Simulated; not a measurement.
# Er2Ru2As2O2, a composed functional: a self-consistent calculation at fixed positions

Program: an electronic-structure code (development build), plane waves with its own PAW datasets. The cell is a known structure type with other elements put in, then strained and with its atoms displaced. It was generated, and needn't be a real material.

## Input

Lengths are in Å, energies in eV and positions fractional. Keys for the starting density, mixing and convergence are left out.

```yaml
crystal:
  lattice:
    - [3.829685, -0.0191, 0.061686]
    - [-0.0191, 4.016577, 0.028647]
    - [0.123682, 0.057438, 8.260012]
  atoms:
    - { symbol: Er, position: [0.282828, 0.306685, 0.109958] }
    - { symbol: Er, position: [0.71977, 0.707133, 0.860505] }
    - { symbol: Ru, position: [0.756739, 0.280642, 0.51441] }
    - { symbol: Ru, position: [0.267546, 0.721908, 0.501045] }
    - { symbol: As, position: [0.227916, 0.262791, 0.672986] }
    - { symbol: As, position: [0.790548, 0.739753, 0.324121] }
    - { symbol: O, position: [0.735836, 0.212254, 0.993923] }
    - { symbol: O, position: [0.225918, 0.737565, 0.999859] }
kpoints:
  mp_grid: { grid: [5, 5, 2], shift: [0.5, 0.5, 0.5] }
magnetization:
  spin_polarized: false
scf:
  occupations: { method: fermi_dirac }
  lower_state_search: "off"
hamiltonian:
  pseudopotentials: { kind: paw }
  xc: { exchange: { rpbe: 0.84, b88: 0.16 }, correlation: lyp }
basis:
  ecutwfc: 420
```

## Result

- Free energy: -46823.0686 eV per cell, -5852.8836 eV per atom (its zero depends on the PAW datasets)
- Energy extrapolated to zero smearing: -46822.5063 eV per cell
- Valence electrons: 118
- k-points at the start of the run: 25
- Spin: not polarised

Electrons near each atom are the smooth valence density's integral over a sphere (radii in Å: Er 1.40, Ru 1.40, As 1.40, O 0.95). The spheres may overlap, only waves up to 11 Å⁻¹ are summed, and the values aren't ionic charges.

| Atom | Electrons |
|---|---|
| Er 1 | 20.49 |
| Er 2 | 20.17 |
| Ru 3 | 15.55 |
| Ru 4 | 15.51 |
| As 5 | 14.75 |
| As 6 | 14.44 |
| O 7 | 5.78 |
| O 8 | 5.81 |

Long-wave Fourier components of the smooth valence density, as its integral over the cell times exp(-iG·r), in electrons:

| h k l | d, Å | Re | Im |
|---|---|---|---|
| 0 0 1 | 8.256 | -2.01 | 4.25 |
| 0 0 2 | 4.128 | 20.8 | -2.19 |
| 0 1 0 | 4.016 | -15.8 | 0.62 |
| 1 0 0 | 3.828 | -2.50 | -0.10 |
| 0 1 1 | 3.632 | -2.04 | -1.55 |
| 0 1 -1 | 3.591 | -0.83 | -1.43 |
| 1 0 1 | 3.515 | -9.20 | -3.06 |
| 1 0 -1 | 3.432 | -1.51 | -0.33 |
| 0 1 2 | 2.899 | -46.0 | -3.27 |
| 0 1 -2 | 2.858 | 41.2 | -6.64 |
| 1 0 2 | 2.852 | -44.0 | -4.35 |
| 1 -1 0 | 2.785 | 19.7 | 1.58 |
| 1 0 -2 | 2.764 | 37.9 | -6.16 |
| 1 1 0 | 2.757 | -16.9 | 3.34 |

This state isn't known to be the ground state.
